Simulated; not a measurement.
# B4Pd4Ir4O8Ag6As2, r2SCAN: a self-consistent calculation at fixed positions

Program: an electronic-structure code (development build), plane waves with its own PAW datasets. The cell is a stack of two films. It was generated, and needn't be a real material.

## Input

Lengths are in Å, energies in eV and positions fractional. Keys for the starting density, mixing and convergence are left out.

```yaml
crystal:
  lattice:
    - [7.406593, -0.011719, 0.000198]
    - [0.009578, -6.050498, -0.002849]
    - [0.000244, 0.004302, 9.153292]
  atoms:
    - { symbol: B, position: [0.717665, 0.081371, 0.159238] }
    - { symbol: B, position: [0.341846, 0.133506, 0.17512] }
    - { symbol: B, position: [0.495304, 0.645254, 0.182795] }
    - { symbol: B, position: [0.094608, 0.595432, 0.162748] }
    - { symbol: Pd, position: [0.698681, 0.734734, 0.281762] }
    - { symbol: Pd, position: [0.871312, 0.416873, 0.130734] }
    - { symbol: Pd, position: [0.952892, 0.931376, 0.121882] }
    - { symbol: Pd, position: [0.130298, 0.23156, 0.289119] }
    - { symbol: Ir, position: [0.561367, 0.311594, 0.242747] }
    - { symbol: Ir, position: [0.517008, 0.935181, 0.059825] }
    - { symbol: Ir, position: [0.313554, 0.437534, 0.059835] }
    - { symbol: Ir, position: [0.270458, 0.817124, 0.241918] }
    - { symbol: O, position: [0.636489, 0.323724, 0.649804] }
    - { symbol: O, position: [0.43781, 0.828532, 0.541059] }
    - { symbol: O, position: [0.933615, 0.629387, 0.654558] }
    - { symbol: O, position: [0.127567, 0.138957, 0.535619] }
    - { symbol: O, position: [0.939849, 0.321723, 0.817007] }
    - { symbol: O, position: [0.140207, 0.826561, 0.930233] }
    - { symbol: O, position: [0.643557, 0.619389, 0.809672] }
    - { symbol: O, position: [0.446492, 0.107411, 0.919177] }
    - { symbol: Ag, position: [0.528433, 0.480692, 0.466782] }
    - { symbol: Ag, position: [0.292924, 0.728766, 0.739718] }
    - { symbol: Ag, position: [0.028932, 0.46804, 0.466241] }
    - { symbol: Ag, position: [0.284086, 0.234749, 0.735976] }
    - { symbol: Ag, position: [0.785412, 0.967942, 0.59613] }
    - { symbol: Ag, position: [0.789, 0.984104, 0.878481] }
    - { symbol: As, position: [0.2796, 0.978647, 0.460524] }
    - { symbol: As, position: [0.793837, 0.469365, 0.732797] }
kpoints:
  mp_grid: { grid: [3, 3, 2], shift: [0.5, 0.0, 0.5] }
magnetization:
  spin_polarized: false
scf:
  occupations: { method: cold, width: 0.2097 }
  lower_state_search: "off"
hamiltonian:
  pseudopotentials: { kind: paw }
  xc: r2scan
total_charge: 1
basis:
  ecutwfc: 500
```

## Result

- Free energy: -136253.1205 eV per cell, -4866.1829 eV per atom (its zero depends on the PAW datasets)
- Energy extrapolated to zero smearing: -136253.1428 eV per cell
- Valence electrons: 343
- k-points at the start of the run: 9
- Spin: not polarised

Electrons near each atom are the smooth valence density's integral over a sphere (radii in Å: B 1.15, Pd 1.40, Ir 1.40, O 0.95, Ag 1.40, As 1.40). The spheres may overlap, only waves up to 11 Å⁻¹ are summed, and the values aren't ionic charges.

| Atom | Electrons |
|---|---|
| B 1 | 3.43 |
| B 2 | 3.55 |
| B 3 | 3.69 |
| B 4 | 3.09 |
| Pd 5 | 17.60 |
| Pd 6 | 17.40 |
| Pd 7 | 17.48 |
| Pd 8 | 17.80 |
| Ir 9 | 16.57 |
| Ir 10 | 16.96 |
| Ir 11 | 16.01 |
| Ir 12 | 16.65 |
| O 13 | 5.83 |
| O 14 | 5.77 |
| O 15 | 5.91 |
| O 16 | 5.82 |
| O 17 | 5.83 |
| O 18 | 5.40 |
| O 19 | 5.84 |
| O 20 | 5.74 |
| Ag 21 | 18.34 |
| Ag 22 | 17.93 |
| Ag 23 | 18.23 |
| Ag 24 | 17.88 |
| Ag 25 | 17.83 |
| Ag 26 | 18.02 |
| As 27 | 16.09 |
| As 28 | 18.18 |

Long-wave Fourier components of the smooth valence density, as its integral over the cell times exp(-iG·r), in electrons:

| h k l | d, Å | Re | Im |
|---|---|---|---|
| 0 0 1 | 9.153 | -5.28 | -20.5 |
| 1 0 0 | 7.407 | -5.30 | -2.25 |
| 0 1 0 | 6.051 | 1.35 | -2.12 |
| 1 0 1 | 5.758 | -11.0 | 13.1 |
| 1 0 -1 | 5.758 | 9.17 | 7.23 |
| 0 1 -1 | 5.050 | 22.4 | -0.01 |
| 0 1 1 | 5.045 | 20.1 | 7.58 |
| 1 1 0 | 4.693 | -8.79 | -17.4 |
| 1 -1 0 | 4.678 | 7.47 | 2.44 |
| 0 0 2 | 4.577 | -31.9 | -30.8 |
| 1 1 -1 | 4.177 | 17.5 | 27.2 |
| 1 1 1 | 4.175 | -12.0 | 31.2 |
| 1 -1 1 | 4.167 | -14.1 | 0.92 |
| 1 -1 -1 | 4.165 | -3.69 | 22.8 |

This state isn't known to be the ground state.
